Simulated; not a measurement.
# Cs, PBE: a self-consistent calculation at fixed positions

Program: an electronic-structure code (development build), plane waves with its own PAW datasets. The system is an isolated atom, molecule or cluster in a periodic box.

## Input

Lengths are in Å, energies in eV and positions fractional. Keys for the starting density, mixing and convergence are left out.

```yaml
crystal:
  lattice:
    - [10.431069, 0.0, 0.0]
    - [0.0, 10.692814, 0.0]
    - [0.0, 0.0, 11.487488]
  atoms:
    - { symbol: Cs, position: [0.010496, 0.085034, 0.804319] }
kpoints:
  mp_grid: { grid: [1, 1, 1], shift: [0.0, 0.0, 0.0] }
magnetization:
  spin_polarized: false
scf:
  occupations: { method: fermi_dirac }
  lower_state_search: "off"
hamiltonian:
  pseudopotentials: { kind: paw }
  xc: pbe
basis:
  ecutwfc: 420
```

## Result

- Free energy: -5670.1596 eV per cell, -5670.1596 eV per atom (its zero depends on the PAW datasets)
- Energy extrapolated to zero smearing: -5670.0903 eV per cell
- Valence electrons: 9
- k-points at the start of the run: 1
- Spin: not polarised

Electrons near each atom are the smooth valence density's integral over a sphere (radii in Å: Cs 1.40). The spheres may overlap, only waves up to 11 Å⁻¹ are summed, and the values aren't ionic charges.

| Atom | Electrons |
|---|---|
| Cs 1 | 6.65 |

Long-wave Fourier components of the smooth valence density, as its integral over the cell times exp(-iG·r), in electrons:

| h k l | d, Å | Re | Im |
|---|---|---|---|
| 0 0 1 | 11.488 | 2.70 | 7.60 |
| 0 1 0 | 10.693 | 6.82 | -4.04 |
| 1 0 0 | 10.431 | 7.85 | -0.52 |
| 0 1 1 | 7.827 | 5.56 | 4.64 |
| 0 1 -1 | 7.827 | -1.39 | -7.11 |
| 1 0 1 | 7.722 | 2.85 | 6.61 |
| 1 0 -1 | 7.722 | 1.96 | -6.93 |
| 1 1 0 | 7.467 | 5.86 | -4.01 |
| 1 -1 0 | 7.467 | 6.33 | 3.20 |
| 1 1 1 | 6.260 | 5.30 | 3.86 |
| 1 1 -1 | 6.260 | -1.68 | -6.34 |
| 1 -1 1 | 6.260 | -0.83 | 6.50 |
| 1 -1 -1 | 6.260 | 4.75 | -4.52 |
| 0 0 2 | 5.744 | -4.87 | 3.96 |

This state isn't known to be the ground state.
